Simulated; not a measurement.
# Ge4Pd4, r2SCAN: a self-consistent calculation at fixed positions

Program: an electronic-structure code (development build), plane waves with its own PAW datasets. The cell is strained, with displaced atoms. It was generated, and needn't be a real material.

## Input

Lengths are in Å, energies in eV and positions fractional. Keys for the starting density, mixing and convergence are left out.

```yaml
crystal:
  lattice:
    - [5.727452, 0.10715, -0.013959]
    - [0.064509, 3.495133, -0.101058]
    - [-0.01511, -0.181707, 6.32978]
  atoms:
    - { symbol: Ge, position: [0.195792, 0.279195, 0.576552] }
    - { symbol: Ge, position: [0.313888, 0.754486, 0.07975] }
    - { symbol: Ge, position: [0.688377, 0.235415, 0.915292] }
    - { symbol: Ge, position: [0.813162, 0.736073, 0.429847] }
    - { symbol: Pd, position: [0.019482, 0.256972, 0.180569] }
    - { symbol: Pd, position: [0.4985, 0.740347, 0.687425] }
    - { symbol: Pd, position: [0.499583, 0.249587, 0.308202] }
    - { symbol: Pd, position: [0.992876, 0.747409, 0.808158] }
kpoints:
  mp_grid: { grid: [3, 5, 3], shift: [0.0, 0.5, 0.0] }
magnetization:
  spin_polarized: false
scf:
  occupations: { method: gaussian, width: 0.0154 }
  lower_state_search: "off"
hamiltonian:
  pseudopotentials: { kind: paw }
  xc: r2scan
basis:
  ecutwfc: 500
```

## Result

- Free energy: -45157.4381 eV per cell, -5644.6798 eV per atom (its zero depends on the PAW datasets)
- Energy extrapolated to zero smearing: -45157.4376 eV per cell
- Valence electrons: 128
- k-points at the start of the run: 23
- Spin: not polarised

Electrons near each atom are the smooth valence density's integral over a sphere (radii in Å: Ge 1.40, Pd 1.40). The spheres may overlap, only waves up to 11 Å⁻¹ are summed, and the values aren't ionic charges.

| Atom | Electrons |
|---|---|
| Ge 1 | 13.15 |
| Ge 2 | 13.16 |
| Ge 3 | 13.10 |
| Ge 4 | 13.07 |
| Pd 5 | 17.56 |
| Pd 6 | 17.62 |
| Pd 7 | 17.59 |
| Pd 8 | 17.62 |

Long-wave Fourier components of the smooth valence density, as its integral over the cell times exp(-iG·r), in electrons:

| h k l | d, Å | Re | Im |
|---|---|---|---|
| 0 0 1 | 6.322 | -0.02 | 1.07 |
| 1 0 0 | 5.724 | -0.71 | -1.60 |
| 1 0 -1 | 4.250 | 9.91 | -1.00 |
| 1 0 1 | 4.237 | 3.82 | -0.07 |
| 0 1 0 | 3.489 | -3.11 | 0.16 |
| 0 0 2 | 3.161 | -12.3 | -1.86 |
| 0 1 -1 | 3.132 | 29.5 | -0.64 |
| 1 1 0 | 3.029 | -3.33 | 2.03 |
| 0 1 1 | 2.983 | -21.6 | -1.69 |
| 1 -1 0 | 2.932 | 0.51 | 0.99 |
| 2 0 0 | 2.862 | 17.4 | -0.48 |
| 1 1 -1 | 2.789 | 31.0 | -2.81 |
| 1 0 -2 | 2.771 | 30.7 | 0.97 |
| 1 0 2 | 2.763 | -28.4 | 0.22 |

This state isn't known to be the ground state.
